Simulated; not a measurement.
# DyAl3O2HgCs2, PBE: a self-consistent calculation at fixed positions

Program: an electronic-structure code (development build), plane waves with its own PAW datasets. The cell is a stack of two films. It was generated, and needn't be a real material.

## Input

Lengths are in Å, energies in eV and positions fractional. Keys for the starting density, mixing and convergence are left out.

```yaml
crystal:
  lattice:
    - [4.150475, -0.130067, -0.078377]
    - [-0.130067, 4.441979, 0.027654]
    - [-0.217309, 0.076673, 12.187597]
  atoms:
    - { symbol: Dy, position: [0.918936, 0.543773, 0.077603] }
    - { symbol: Al, position: [0.351578, 0.019638, 0.089941] }
    - { symbol: Al, position: [0.808011, 0.014292, 0.26178] }
    - { symbol: Al, position: [0.238706, 0.556998, 0.262703] }
    - { symbol: O, position: [0.877676, 0.468742, 0.499403] }
    - { symbol: O, position: [0.918358, 0.457481, 0.854967] }
    - { symbol: Hg, position: [0.847979, 0.450662, 0.664982] }
    - { symbol: Cs, position: [0.371758, 0.9278, 0.832723] }
    - { symbol: Cs, position: [0.386295, 0.98203, 0.49382] }
kpoints:
  mp_grid: { grid: [4, 4, 2], shift: [0.5, 0.5, 0.0] }
magnetization:
  spin_polarized: false
scf:
  occupations: { method: fermi_dirac }
  lower_state_search: "off"
hamiltonian:
  pseudopotentials: { kind: paw }
  xc: pbe
basis:
  ecutwfc: 420
```

## Result

- Free energy: -38500.9814 eV per cell, -4277.8868 eV per atom (its zero depends on the PAW datasets)
- Energy extrapolated to zero smearing: -38500.5710 eV per cell
- Valence electrons: 79
- k-points at the start of the run: 16
- Spin: not polarised

Electrons near each atom are the smooth valence density's integral over a sphere (radii in Å: Dy 1.40, Al 1.40, O 0.95, Hg 1.40, Cs 1.40). The spheres may overlap, only waves up to 11 Å⁻¹ are summed, and the values aren't ionic charges.

| Atom | Electrons |
|---|---|
| Dy 1 | 18.00 |
| Al 2 | 2.06 |
| Al 3 | 1.89 |
| Al 4 | 1.95 |
| O 5 | 5.50 |
| O 6 | 5.46 |
| Hg 7 | 18.63 |
| Cs 8 | 6.73 |
| Cs 9 | 6.73 |

Long-wave Fourier components of the smooth valence density, as its integral over the cell times exp(-iG·r), in electrons:

| h k l | d, Å | Re | Im |
|---|---|---|---|
| 0 0 1 | 12.181 | 2.63 | 12.2 |
| 0 0 2 | 6.090 | 5.75 | -19.2 |
| 0 1 0 | 4.436 | -29.2 | 0.03 |
| 0 1 1 | 4.182 | 0.49 | -0.28 |
| 0 1 -1 | 4.153 | -10.6 | 13.4 |
| 1 0 0 | 4.143 | 23.3 | 18.4 |
| 0 0 3 | 4.060 | -2.93 | -12.1 |
| 1 0 -1 | 3.966 | 14.4 | -3.39 |
| 1 0 1 | 3.880 | 0.51 | 0.75 |
| 0 1 2 | 3.604 | -3.23 | 23.9 |
| 0 1 -2 | 3.567 | -1.35 | -18.1 |
| 1 0 -2 | 3.485 | -11.9 | 14.7 |
| 1 0 2 | 3.369 | 18.0 | -14.8 |
| 1 -1 0 | 3.123 | -33.9 | -23.0 |

This state isn't known to be the ground state.
